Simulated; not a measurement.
# VF6Cs2Tl, r2SCAN: a self-consistent calculation at fixed positions

Program: an electronic-structure code (development build), plane waves with its own PAW datasets. The cell is strained, with displaced atoms. It was generated, and needn't be a real material.

## Input

Lengths are in Å, energies in eV and positions fractional. Keys for the starting density, mixing and convergence are left out.

```yaml
crystal:
  lattice:
    - [0.000968, 4.69435, 4.68723]
    - [4.676403, 0.008127, 4.680071]
    - [4.683431, 4.694219, 0.001099]
  atoms:
    - { symbol: V, position: [0.000302, 0.989756, 0.010692] }
    - { symbol: F, position: [0.792934, 0.234618, 0.185271] }
    - { symbol: F, position: [0.210432, 0.750829, 0.218109] }
    - { symbol: F, position: [0.213368, 0.804867, 0.83504] }
    - { symbol: F, position: [0.796854, 0.205988, 0.753696] }
    - { symbol: F, position: [0.186866, 0.242375, 0.807391] }
    - { symbol: F, position: [0.78228, 0.818897, 0.171223] }
    - { symbol: Cs, position: [0.242429, 0.219151, 0.273746] }
    - { symbol: Cs, position: [0.755753, 0.723652, 0.772623] }
    - { symbol: Tl, position: [0.505618, 0.506382, 0.522236] }
kpoints:
  mp_grid: { grid: [4, 4, 4], shift: [0.5, 0.5, 0.5] }
magnetization:
  spin_polarized: false
scf:
  occupations: { method: fermi_dirac, width: 0.0142 }
  lower_state_search: "off"
hamiltonian:
  pseudopotentials: { kind: paw }
  xc: r2scan
basis:
  ecutwfc: 500
```

## Result

- Free energy: -30615.7120 eV per cell, -3061.5712 eV per atom (its zero depends on the PAW datasets)
- Energy extrapolated to zero smearing: -30615.6976 eV per cell
- Valence electrons: 86
- k-points at the start of the run: 32
- Spin: not polarised

Electrons near each atom are the smooth valence density's integral over a sphere (radii in Å: V 1.40, F 0.96, Cs 1.40, Tl 1.40). The spheres may overlap, only waves up to 11 Å⁻¹ are summed, and the values aren't ionic charges.

| Atom | Electrons |
|---|---|
| V 1 | 13.35 |
| F 2 | 6.73 |
| F 3 | 6.73 |
| F 4 | 6.82 |
| F 5 | 6.71 |
| F 6 | 6.71 |
| F 7 | 6.76 |
| Cs 8 | 6.68 |
| Cs 9 | 6.68 |
| Tl 10 | 11.14 |

Long-wave Fourier components of the smooth valence density, as its integral over the cell times exp(-iG·r), in electrons:

| h k l | d, Å | Re | Im |
|---|---|---|---|
| 1 1 1 | 5.413 | 10.2 | 1.44 |
| 1 0 0 | 5.411 | 11.8 | 0.58 |
| 0 0 1 | 5.411 | 13.5 | 0.82 |
| 0 1 0 | 5.400 | 8.46 | 0.35 |
| 1 0 1 | 4.690 | 22.1 | -0.56 |
| 1 1 0 | 4.683 | 23.6 | -1.48 |
| 0 1 1 | 4.679 | 24.4 | 0.96 |
| 2 1 1 | 3.317 | 13.7 | -6.73 |
| 1 1 2 | 3.316 | 16.7 | -4.88 |
| 1 0 -1 | 3.312 | 17.4 | 0.53 |
| 0 1 -1 | 3.311 | 14.1 | 5.25 |
| 1 -1 0 | 3.310 | 13.7 | 2.21 |
| 1 2 1 | 3.308 | 14.7 | 9.31 |
| 2 1 2 | 2.830 | 2.26 | -1.75 |

This state isn't known to be the ground state.
